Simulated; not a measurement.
# Y2Mn2O6, LDA: a self-consistent calculation at fixed positions

Program: an electronic-structure code (development build), plane waves with its own PAW datasets. The cell is a slab in vacuum. It was generated, and needn't be a real material.

## Input

Lengths are in Å, energies in eV and positions fractional. Keys for the starting density, mixing and convergence are left out.

```yaml
crystal:
  lattice:
    - [3.610175, 0.0, 0.0]
    - [-1.806294, 11.717765, 0.0]
    - [0.0, 0.0, 13.40069]
  atoms:
    - { symbol: "Y", position: [0.941796, 0.007446, 0.027631] }
    - { symbol: "Y", position: [0.70629, 0.540861, 0.141394] }
    - { symbol: Mn, position: [0.07888, 0.290261, 0.119462] }
    - { symbol: Mn, position: [0.32692, 0.801429, 0.159039] }
    - { symbol: O, position: [0.589073, 0.310503, 0.195206] }
    - { symbol: O, position: [0.818977, 0.777352, 0.081509] }
    - { symbol: O, position: [0.998603, 0.136355, 0.158301] }
    - { symbol: O, position: [0.261137, 0.649149, 0.196057] }
    - { symbol: O, position: [0.162863, 0.43956, 0.085337] }
    - { symbol: O, position: [0.407548, 0.950173, 0.124191] }
kpoints:
  mp_grid: { grid: [5, 2, 1], shift: [0.0, 0.0, 0.0] }
magnetization:
  spin_polarized: false
scf:
  occupations: { method: fermi_dirac }
  lower_state_search: "off"
hamiltonian:
  pseudopotentials: { kind: paw }
  xc: lda
basis:
  ecutwfc: 420
```

## Result

- Free energy: -18502.1671 eV per cell, -1850.2167 eV per atom (its zero depends on the PAW datasets)
- Energy extrapolated to zero smearing: -18501.8845 eV per cell
- Valence electrons: 88
- k-points at the start of the run: 6
- Spin: not polarised

Electrons near each atom are the smooth valence density's integral over a sphere (radii in Å: Y 1.40, Mn 1.40, O 0.95). The spheres may overlap, only waves up to 11 Å⁻¹ are summed, and the values aren't ionic charges.

| Atom | Electrons |
|---|---|
| Y 1 | 8.77 |
| Y 2 | 8.78 |
| Mn 3 | 14.93 |
| Mn 4 | 14.99 |
| O 5 | 5.40 |
| O 6 | 5.45 |
| O 7 | 5.45 |
| O 8 | 5.63 |
| O 9 | 5.67 |
| O 10 | 5.61 |

Long-wave Fourier components of the smooth valence density, as its integral over the cell times exp(-iG·r), in electrons:

| h k l | d, Å | Re | Im |
|---|---|---|---|
| 0 0 1 | 13.401 | 57.0 | -58.6 |
| 0 1 0 | 11.718 | 0.63 | 1.97 |
| 0 1 1 | 8.821 | 6.03 | 4.68 |
| 0 1 -1 | 8.821 | 1.45 | -4.37 |
| 0 0 2 | 6.700 | -3.61 | -66.1 |
| 0 2 0 | 5.859 | -9.83 | 11.4 |
| 0 1 2 | 5.817 | 9.31 | 0.30 |
| 0 1 -2 | 5.817 | 7.36 | -5.66 |
| 0 2 1 | 5.368 | 4.84 | 22.3 |
| 0 2 -1 | 5.368 | -8.45 | -3.51 |
| 0 0 3 | 4.467 | -38.2 | -28.4 |
| 0 2 2 | 4.410 | 23.6 | 15.1 |
| 0 2 -2 | 4.410 | 1.47 | -7.77 |
| 0 1 3 | 4.174 | 5.38 | -3.73 |

This state isn't known to be the ground state.
